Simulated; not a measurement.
# Bi2O9PbFe2, r2SCAN: a self-consistent calculation at fixed positions

Program: an electronic-structure code (development build), plane waves with its own PAW datasets. The cell is a known structure type with other elements put in, at an estimated volume. It was generated, and needn't be a real material.

## Input

Lengths are in Å, energies in eV and positions fractional. Keys for the starting density, mixing and convergence are left out.

```yaml
crystal:
  lattice:
    - [-2.710087, 2.715515, 0.0]
    - [2.710087, 0.0, 12.598057]
    - [2.710087, 2.715515, 0.0]
  atoms:
    - { symbol: Bi, position: [0.202, 0.404, 0.798] }
    - { symbol: Bi, position: [0.798, 0.596, 0.202] }
    - { symbol: O, position: [0.25, 0.5, 0.25] }
    - { symbol: O, position: [0.5, 0.0, 0.5] }
    - { symbol: Pb, position: [0.0, 0.0, 0.0] }
    - { symbol: O, position: [0.088, 0.176, 0.412] }
    - { symbol: O, position: [0.412, 0.824, 0.088] }
    - { symbol: Fe, position: [0.412, 0.824, 0.588], spin: 4.0 }
    - { symbol: Fe, position: [0.588, 0.176, 0.412], spin: 4.0 }
    - { symbol: O, position: [0.324, 0.648, 0.676] }
    - { symbol: O, position: [0.676, 0.352, 0.324] }
    - { symbol: O, position: [0.912, 0.824, 0.588] }
    - { symbol: O, position: [0.588, 0.176, 0.912] }
    - { symbol: O, position: [0.75, 0.5, 0.75] }
kpoints:
  mp_grid: { grid: [5, 2, 5], shift: [0.5, 0.5, 0.5] }
magnetization:
  spin_polarized: true
scf:
  occupations: { method: fermi_dirac }
hamiltonian:
  pseudopotentials: { kind: paw }
  xc: r2scan
basis:
  ecutwfc: 500
```

## Result

- Free energy: -50822.4454 eV per cell, -3630.1747 eV per atom (its zero depends on the PAW datasets)
- Energy extrapolated to zero smearing: -50822.3713 eV per cell
- Valence electrons: 130
- k-points at the start of the run: 15
- Spin: collinear
- Total spin moment of the cell: about 7.5 μB

Electrons near each atom are the smooth valence density's integral over a sphere (radii in Å: Bi 1.40, O 0.95, Pb 1.40, Fe 1.40). The spheres may overlap, only waves up to 11 Å⁻¹ are summed, and the values aren't ionic charges. The spin moments are the program's own, from other spheres that don't overlap.

| Atom | Electrons | Spin moment, μB |
|---|---|---|
| Bi 1 | 12.61 | -0.01 |
| Bi 2 | 12.61 | -0.01 |
| O 3 | 5.73 | -0.09 |
| O 4 | 5.55 | 0.21 |
| Pb 5 | 11.70 | 0.01 |
| O 6 | 5.59 | 0.35 |
| O 7 | 5.59 | 0.35 |
| Fe 8 | 15.97 | 3.25 |
| Fe 9 | 15.97 | 3.25 |
| O 10 | 5.44 | -0.54 |
| O 11 | 5.44 | -0.54 |
| O 12 | 5.59 | 0.35 |
| O 13 | 5.59 | 0.35 |
| O 14 | 5.73 | -0.09 |

Long-wave Fourier components of the smooth valence density, as its integral over the cell times exp(-iG·r), in electrons:

| h k l | d, Å | Re | Im |
|---|---|---|---|
| 0 1 0 | 12.598 | 1.40 | 0.00 |
| 0 2 0 | 6.299 | 3.50 | 0.00 |
| 0 3 0 | 4.199 | -26.7 | 0.00 |
| 0 0 1 | 3.793 | -15.9 | 0.00 |
| 0 1 1 | 3.793 | -15.9 | 0.00 |
| 1 0 0 | 3.793 | -15.9 | 0.00 |
| 1 -1 0 | 3.793 | -15.9 | 0.00 |
| 0 1 -1 | 3.490 | 1.09 | 0.00 |
| 0 2 1 | 3.490 | 1.09 | 0.00 |
| 1 1 0 | 3.490 | 1.09 | 0.00 |
| 1 -2 0 | 3.490 | 1.09 | 0.00 |
| 0 4 0 | 3.150 | -10.1 | 0.00 |
| 0 2 -1 | 3.053 | 33.2 | 0.00 |
| 0 3 1 | 3.053 | 33.2 | 0.00 |

This state isn't known to be the ground state.
